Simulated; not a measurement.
# Co2Cr3, r2SCAN: a self-consistent calculation at fixed positions

Program: an electronic-structure code (development build), plane waves with its own PAW datasets. The cell is a crystal's, with a point defect. It was generated, and needn't be a real material.

## Input

Lengths are in Å, energies in eV and positions fractional. Keys for the starting density, mixing and convergence are left out.

```yaml
crystal:
  lattice:
    - [-0.000655, 4.211787, 4.208584]
    - [4.212112, -0.042976, 4.250905]
    - [4.197553, 4.23955, -0.028418]
  atoms:
    - { symbol: Co, position: [0.960877, 0.055363, 0.987901] }
    - { symbol: Co, position: [0.285205, 0.249698, 0.230806] }
    - { symbol: Cr, position: [0.637404, 0.57633, 0.657868] }
    - { symbol: Cr, position: [0.113561, 0.584047, 0.683051] }
    - { symbol: Cr, position: [0.642181, 0.586484, 0.16092] }
kpoints:
  mp_grid: { grid: [4, 4, 4], shift: [0.0, 0.5, 0.5] }
magnetization:
  spin_polarized: false
scf:
  occupations: { method: fermi_dirac }
  lower_state_search: "off"
hamiltonian:
  pseudopotentials: { kind: paw }
  xc: r2scan
basis:
  ecutwfc: 500
```

## Result

- Free energy: -20390.0030 eV per cell, -4078.0006 eV per atom (its zero depends on the PAW datasets)
- Energy extrapolated to zero smearing: -20389.6301 eV per cell
- Valence electrons: 76
- k-points at the start of the run: 32
- Spin: not polarised

Electrons near each atom are the smooth valence density's integral over a sphere (radii in Å: Co 1.39, Cr 1.40). The spheres may overlap, only waves up to 11 Å⁻¹ are summed, and the values aren't ionic charges.

| Atom | Electrons |
|---|---|
| Co 1 | 15.78 |
| Co 2 | 15.75 |
| Cr 3 | 12.63 |
| Cr 4 | 12.62 |
| Cr 5 | 12.60 |

Long-wave Fourier components of the smooth valence density, as its integral over the cell times exp(-iG·r), in electrons:

| h k l | d, Å | Re | Im |
|---|---|---|---|
| 0 1 0 | 4.925 | -16.6 | -2.77 |
| 0 0 1 | 4.902 | 11.8 | -3.09 |
| 1 0 0 | 4.860 | 5.13 | -0.52 |
| 1 1 1 | 4.859 | 6.93 | 7.48 |
| 1 0 1 | 4.247 | 3.08 | 16.5 |
| 1 1 0 | 4.244 | 0.63 | -9.67 |
| 0 1 1 | 4.205 | -0.71 | -16.6 |
| 0 1 -1 | 3.027 | 31.2 | -0.95 |
| 1 -1 0 | 2.993 | 30.6 | -0.65 |
| 1 2 1 | 2.992 | 33.4 | -5.46 |
| 1 1 2 | 2.983 | 15.8 | 1.84 |
| 1 0 -1 | 2.982 | 15.9 | -5.88 |
| 2 1 1 | 2.977 | 14.8 | -2.90 |
| 1 -1 1 | 2.573 | 9.92 | -12.5 |

This state isn't known to be the ground state.
